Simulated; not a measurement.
# Cu3NbSe4, a composed functional: a self-consistent calculation at fixed positions

Program: an electronic-structure code (development build), plane waves with its own PAW datasets. The cell is a known structure type with other elements put in, then strained and with its atoms displaced. It was generated, and needn't be a real material.

## Input

Lengths are in Å, energies in eV and positions fractional. Keys for the starting density, mixing and convergence are left out.

```yaml
crystal:
  lattice:
    - [5.903645, 0.037446, -0.10101]
    - [0.037446, 5.825549, -0.059829]
    - [-0.10101, -0.059829, 5.860374]
  atoms:
    - { symbol: Cu, position: [0.477674, 0.975866, 0.981284] }
    - { symbol: Cu, position: [0.991159, 0.523248, 0.016266] }
    - { symbol: Cu, position: [0.99962, 0.994255, 0.514098] }
    - { symbol: Nb, position: [0.975484, 0.015269, 0.966409] }
    - { symbol: Se, position: [0.251545, 0.210565, 0.254304] }
    - { symbol: Se, position: [0.282377, 0.708512, 0.721906] }
    - { symbol: Se, position: [0.736709, 0.732367, 0.29151] }
    - { symbol: Se, position: [0.758012, 0.278948, 0.721887] }
kpoints:
  mp_grid: { grid: [2, 2, 2], shift: [0, 0, 0] }
magnetization:
  spin_polarized: false
scf:
  occupations: { method: fermi_dirac, width: 0.0553 }
hamiltonian:
  pseudopotentials: { kind: paw }
  xc: { preset: r2scan0, exx: 0.329 }
basis:
  ecutwfc: 500
```

## Result

The hybrid ran on the mesh above. Its free energy and density were then corrected to a 3×3×3 mesh, by adding the change that an r2SCAN run showed between the two meshes.

- Free energy: -46358.7941 eV per cell, -5794.8493 eV per atom (its zero depends on the PAW datasets)
- Valence electrons: 134
- k-points at the start of the run: 8
- Spin: not polarised

Electrons near each atom are the smooth valence density's integral over a sphere (radii in Å: Cu 1.40, Nb 1.40, Se 1.40). The spheres may overlap, only waves up to 11 Å⁻¹ are summed, and the values aren't ionic charges.

| Atom | Electrons |
|---|---|
| Cu 1 | 18.42 |
| Cu 2 | 18.35 |
| Cu 3 | 18.55 |
| Nb 4 | 10.99 |
| Se 5 | 15.02 |
| Se 6 | 14.90 |
| Se 7 | 14.90 |
| Se 8 | 15.04 |

Long-wave Fourier components of the smooth valence density, as the integral over the cell of the density times exp(-iG·r), in electrons:

| h k l | d, Å | Re | Im |
|---|---|---|---|
| 1 0 0 | 5.901 | 24.6 | 0.35 |
| 0 0 1 | 5.857 | 18.6 | 4.03 |
| 0 1 0 | 5.824 | 23.6 | 5.03 |
| 1 0 -1 | 4.230 | -6.44 | -2.10 |
| 0 1 -1 | 4.172 | -6.80 | 0.92 |
| 1 1 0 | 4.171 | -6.62 | -9.88 |
| 1 -1 0 | 4.120 | -6.57 | -1.00 |
| 0 1 1 | 4.089 | -6.39 | 0.04 |
| 1 0 1 | 4.088 | -7.74 | -4.12 |
| 1 1 -1 | 3.461 | -36.3 | -50.7 |
| 1 -1 -1 | 3.385 | -30.2 | 40.6 |
| 1 -1 1 | 3.355 | -45.3 | -42.6 |
| 1 1 1 | 3.337 | -40.8 | 45.2 |
| 2 0 0 | 2.950 | 7.24 | 11.4 |

This state isn't known to be the ground state.
